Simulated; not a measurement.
# HF2Na, PBE: a self-consistent calculation at fixed positions

Program: an electronic-structure code (development build), plane waves with its own PAW datasets. The cell is strained, with displaced atoms. It was generated, and needn't be a real material.

## Input

Lengths are in Å, energies in eV and positions fractional. Keys for the starting density, mixing and convergence are left out.

```yaml
crystal:
  lattice:
    - [1.742161, 3.085129, 0.053899]
    - [-1.687787, 3.053736, -0.01475]
    - [0.072445, -2.016465, 4.553529]
  atoms:
    - { symbol: H, position: [0.494181, 0.485665, 0.487535] }
    - { symbol: F, position: [0.41685, 0.394379, 0.245721] }
    - { symbol: F, position: [0.58856, 0.593617, 0.752268] }
    - { symbol: Na, position: [0.001565, 0.004508, 0.995371] }
kpoints:
  mp_grid: { grid: [6, 6, 4], shift: [0.5, 0.0, 0.0] }
magnetization:
  spin_polarized: false
scf:
  occupations: { method: fermi_dirac }
  lower_state_search: "off"
hamiltonian:
  pseudopotentials: { kind: paw }
  xc: pbe
basis:
  ecutwfc: 420
```

## Result

- Free energy: -3122.4376 eV per cell, -780.6094 eV per atom (its zero depends on the PAW datasets)
- Energy extrapolated to zero smearing: -3122.4376 eV per cell
- Valence electrons: 24
- k-points at the start of the run: 72
- Spin: not polarised

Electrons near each atom are the smooth valence density's integral over a sphere (radii in Å: H 0.66, F 0.96, Na 1.40). The spheres may overlap, only waves up to 11 Å⁻¹ are summed, and the values aren't ionic charges.

| Atom | Electrons |
|---|---|
| H 1 | 0.88 |
| F 2 | 6.79 |
| F 3 | 6.76 |
| Na 4 | 8.41 |

Long-wave Fourier components of the smooth valence density, as its integral over the cell times exp(-iG·r), in electrons:

| h k l | d, Å | Re | Im |
|---|---|---|---|
| 0 0 1 | 4.564 | 7.25 | 0.21 |
| 1 1 -1 | 2.987 | -3.85 | -0.62 |
| 1 0 0 | 2.970 | -3.24 | 0.09 |
| 0 1 0 | 2.886 | -2.62 | -0.55 |
| 1 1 0 | 2.813 | 11.1 | -0.12 |
| 0 1 -1 | 2.753 | 12.8 | -0.17 |
| 1 0 -1 | 2.719 | 12.0 | -0.38 |
| 1 0 1 | 2.310 | 1.33 | 0.21 |
| 0 0 2 | 2.282 | -3.02 | 0.28 |
| 1 1 -2 | 2.271 | 2.22 | -0.61 |
| 0 1 1 | 2.212 | 0.73 | -0.17 |
| 1 1 1 | 2.056 | 12.8 | 0.09 |
| 0 1 -2 | 2.042 | 12.0 | -0.27 |
| 1 0 -2 | 1.987 | 12.0 | -0.52 |

This state isn't known to be the ground state.
